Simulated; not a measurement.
# Mn4C4O12, PBE +U: a self-consistent calculation at fixed positions

Program: an electronic-structure code (development build), plane waves with its own PAW datasets. The cell matches entry 2101387 of the Crystallography Open Database, at 1.014 times its volume per atom.

## Input

Lengths are in Å, energies in eV and positions fractional. Keys for the starting density, mixing and convergence are left out.

```yaml
crystal:
  lattice:
    - [0.0, 2.76855465, 10.47664402]
    - [4.79526486, 0.0, 0.0]
    - [0.0, -2.76854461, 5.23832201]
  atoms:
    - { symbol: Mn, position: [0.0, 0.0, 0.0] }
    - { symbol: Mn, position: [0.5, 0.5, 0.0] }
    - { symbol: Mn, position: [0.0, 0.5, 0.5] }
    - { symbol: Mn, position: [0.5, 0.0, 0.5] }
    - { symbol: C, position: [0.25, 0.0, 0.25] }
    - { symbol: C, position: [0.75, 0.5, 0.25] }
    - { symbol: C, position: [0.25, 0.5, 0.75] }
    - { symbol: C, position: [0.75, 0.0, 0.75] }
    - { symbol: O, position: [0.25, 0.2695, 0.25] }
    - { symbol: O, position: [0.75, 0.7695, 0.25] }
    - { symbol: O, position: [0.38475, 0.86525, 0.9805] }
    - { symbol: O, position: [0.88475, 0.36525, 0.9805] }
    - { symbol: O, position: [0.11525, 0.86525, 0.5195] }
    - { symbol: O, position: [0.61525, 0.36525, 0.5195] }
    - { symbol: O, position: [0.25, 0.2305, 0.75] }
    - { symbol: O, position: [0.75, 0.7305, 0.75] }
    - { symbol: O, position: [0.11525, 0.63475, 0.0195] }
    - { symbol: O, position: [0.61525, 0.13475, 0.0195] }
    - { symbol: O, position: [0.38475, 0.63475, 0.4805] }
    - { symbol: O, position: [0.88475, 0.13475, 0.4805] }
kpoints:
  mp_grid: { grid: [3, 4, 5], shift: [0.5, 0.0, 0.5] }
magnetization:
  spin_polarized: true
scf:
  occupations: { method: fermi_dirac, width: 0.0251 }
hamiltonian:
  pseudopotentials: { kind: paw }
  xc: pbe
  hubbard:
    projectors: all-electron-ortho-atomic
    sites: [{ species: Mn, l: d, u: 5.2, j: 0.73 }]
basis:
  ecutwfc: 420
```

## Result

- Free energy: -23404.8096 eV per cell, -1170.2405 eV per atom (its zero depends on the PAW datasets)
- Energy extrapolated to zero smearing: -23404.8096 eV per cell
- Valence electrons: 148
- k-points at the start of the run: 31 (the crystal's symmetry wasn't imposed)
- Spin: collinear
- Total spin moment of the cell: about 0.0 μB

Electrons near each atom are the smooth valence density's integral over a sphere (radii in Å: Mn 1.40, C 1.06, O 0.95). The spheres may overlap, only waves up to 11 Å⁻¹ are summed, and the values aren't ionic charges. The spin moments are the program's own, from other spheres that don't overlap.

| Atom | Electrons | Spin moment, μB |
|---|---|---|
| Mn 1 | 13.97 | -4.30 |
| Mn 2 | 13.97 | -4.30 |
| Mn 3 | 13.97 | 4.30 |
| Mn 4 | 13.97 | 4.30 |
| C 5 | 5.89 | 0.00 |
| C 6 | 5.89 | 0.00 |
| C 7 | 5.89 | 0.00 |
| C 8 | 5.89 | 0.00 |
| O 9 | 5.97 | 0.00 |
| O 10 | 5.97 | 0.00 |
| O 11 | 5.97 | 0.00 |
| O 12 | 5.97 | 0.00 |
| O 13 | 5.97 | 0.00 |
| O 14 | 5.97 | 0.00 |
| O 15 | 5.97 | 0.00 |
| O 16 | 5.97 | 0.00 |
| O 17 | 5.97 | 0.00 |
| O 18 | 5.97 | 0.00 |
| O 19 | 5.97 | 0.00 |
| O 20 | 5.97 | 0.00 |

Long-wave Fourier components of the smooth valence density, as its integral over the cell times exp(-iG·r), in electrons:

| h k l | d, Å | Re | Im |
|---|---|---|---|
| 2 0 0 | 3.672 | 20.8 | 0.00 |
| 1 1 1 | 3.672 | 20.8 | 0.00 |
| 1 -1 1 | 3.672 | 20.8 | 0.00 |
| 3 1 1 | 2.854 | 60.5 | 0.00 |
| 3 -1 1 | 2.854 | 60.5 | 0.00 |
| 2 0 2 | 2.854 | 60.5 | 0.00 |
| 4 0 2 | 2.619 | -17.8 | 0.00 |
| 1 1 -1 | 2.398 | 23.2 | 0.00 |
| 1 -1 -1 | 2.398 | 23.2 | 0.00 |
| 0 2 0 | 2.398 | 23.2 | 0.00 |
| 3 1 0 | 2.180 | 30.2 | 0.00 |
| 3 -1 0 | 2.180 | -30.2 | 0.00 |
| 2 2 1 | 2.180 | -30.2 | 0.00 |
| 2 -2 1 | 2.180 | 30.2 | 0.00 |

This state isn't known to be the ground state.
